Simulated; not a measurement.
# Be2Se4, r2SCAN0: a self-consistent calculation at fixed positions

Program: an electronic-structure code (development build), plane waves with its own PAW datasets. The cell is a known structure type with other elements put in, then strained and with its atoms displaced. It was generated, and needn't be a real material.

## Input

Lengths are in Å, energies in eV and positions fractional. Keys for the starting density, mixing and convergence are left out.

```yaml
crystal:
  lattice:
    - [3.521111, -0.045804, 0.022211]
    - [-0.061384, 4.746307, -0.025864]
    - [0.035507, -0.030852, 5.629004]
  atoms:
    - { symbol: Be, position: [0.013473, 0.990684, 0.003185] }
    - { symbol: Be, position: [0.518868, 0.479757, 0.515515] }
    - { symbol: Se, position: [0.98933, 0.253296, 0.366524] }
    - { symbol: Se, position: [0.502556, 0.296889, 0.849627] }
    - { symbol: Se, position: [0.969206, 0.794002, 0.638793] }
    - { symbol: Se, position: [0.488152, 0.716497, 0.113112] }
kpoints:
  mp_grid: { grid: [4, 3, 2], shift: [0, 0, 0] }
magnetization:
  spin_polarized: false
scf:
  occupations: { method: fermi_dirac }
hamiltonian:
  pseudopotentials: { kind: paw }
  xc: r2scan0
basis:
  ecutwfc: 500
```

## Result

The hybrid ran on the mesh above. Its free energy and density were then corrected to a 5×4×3 mesh, by adding the change that an r2SCAN run showed between the two meshes.

- Free energy: -22096.7701 eV per cell, -3682.7950 eV per atom (its zero depends on the PAW datasets)
- Valence electrons: 68
- k-points at the start of the run: 14
- Spin: not polarised

Electrons near each atom are the smooth valence density's integral over a sphere (radii in Å: Be 1.31, Se 1.40). The spheres may overlap, only waves up to 11 Å⁻¹ are summed, and the values aren't ionic charges.

| Atom | Electrons |
|---|---|
| Be 1 | 2.15 |
| Be 2 | 2.44 |
| Se 3 | 15.16 |
| Se 4 | 15.22 |
| Se 5 | 15.14 |
| Se 6 | 15.17 |

Long-wave Fourier components of the smooth valence density, as its integral over the cell times exp(-iG·r), in electrons:

| h k l | d, Å | Re | Im |
|---|---|---|---|
| 0 0 1 | 5.628 | 0.43 | 2.66 |
| 0 1 0 | 4.745 | -3.32 | -0.29 |
| 0 1 -1 | 3.647 | -3.42 | 1.53 |
| 0 1 1 | 3.609 | -5.01 | 4.36 |
| 1 0 0 | 3.520 | -0.21 | 2.43 |
| 1 0 1 | 3.001 | -29.3 | -4.14 |
| 1 0 -1 | 2.968 | -25.7 | -0.75 |
| 1 -1 0 | 2.863 | 9.13 | 1.21 |
| 0 0 2 | 2.814 | -3.72 | -0.44 |
| 1 1 0 | 2.793 | 8.32 | -0.12 |
| 1 -1 1 | 2.569 | 28.0 | 6.33 |
| 1 -1 -1 | 2.535 | -27.1 | -4.32 |
| 1 1 1 | 2.505 | -24.7 | -0.44 |
| 1 1 -1 | 2.498 | 30.5 | -2.27 |

This state isn't known to be the ground state.
